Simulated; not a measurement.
# BiF3, r2SCAN: a self-consistent calculation at fixed positions

Program: an electronic-structure code (development build), plane waves with its own PAW datasets. The cell matches entry 1534377 of the Crystallography Open Database, at 0.950 times its volume per atom.

## Input

Lengths are in Å, energies in eV and positions fractional. Keys for the starting density, mixing and convergence are left out.

```yaml
crystal:
  lattice:
    - [0.0, 2.881149, 2.881149]
    - [2.881149, 0.0, 2.881149]
    - [2.881149, 2.881149, 0.0]
  atoms:
    - { symbol: Bi, position: [0.0, 0.0, 0.0] }
    - { symbol: F, position: [0.5, 0.5, 0.5] }
    - { symbol: F, position: [0.25, 0.25, 0.25] }
    - { symbol: F, position: [0.75, 0.75, 0.75] }
kpoints:
  mp_grid: { grid: [5, 5, 5], shift: [0.0, 0.0, 0.0] }
magnetization:
  spin_polarized: false
scf:
  occupations: { method: fermi_dirac }
  lower_state_search: "off"
hamiltonian:
  pseudopotentials: { kind: paw }
  xc: r2scan
basis:
  ecutwfc: 500
```

## Result

- Free energy: -14841.1608 eV per cell, -3710.2902 eV per atom (its zero depends on the PAW datasets)
- Energy extrapolated to zero smearing: -14841.1608 eV per cell
- Valence electrons: 36
- k-points at the start of the run: 10
- Spin: not polarised

Electrons near each atom are the smooth valence density's integral over a sphere (radii in Å: Bi 1.40, F 0.96). The spheres may overlap, only waves up to 11 Å⁻¹ are summed, and the values aren't ionic charges.

| Atom | Electrons |
|---|---|
| Bi 1 | 12.24 |
| F 2 | 6.71 |
| F 3 | 6.73 |
| F 4 | 6.73 |

Long-wave Fourier components of the smooth valence density, as its integral over the cell times exp(-iG·r), in electrons:

| h k l | d, Å | Re | Im |
|---|---|---|---|
| 0 0 1 | 3.327 | 2.69 | 0.00 |
| 0 1 0 | 3.327 | 2.69 | 0.00 |
| 1 0 0 | 3.327 | 2.69 | 0.00 |
| 1 1 1 | 3.327 | 2.69 | 0.00 |
| 0 1 1 | 2.881 | 2.14 | 0.00 |
| 1 0 1 | 2.881 | 2.14 | 0.00 |
| 1 1 0 | 2.881 | 2.14 | 0.00 |
| 0 1 -1 | 2.037 | 17.0 | 0.00 |
| 1 0 -1 | 2.037 | 17.0 | 0.00 |
| 1 1 2 | 2.037 | 17.0 | 0.00 |
| 1 2 1 | 2.037 | 17.0 | 0.00 |
| 1 -1 0 | 2.037 | 17.0 | 0.00 |
| 2 1 1 | 2.037 | 17.0 | 0.00 |
| 0 1 2 | 1.737 | 0.05 | 0.00 |

This state isn't known to be the ground state.
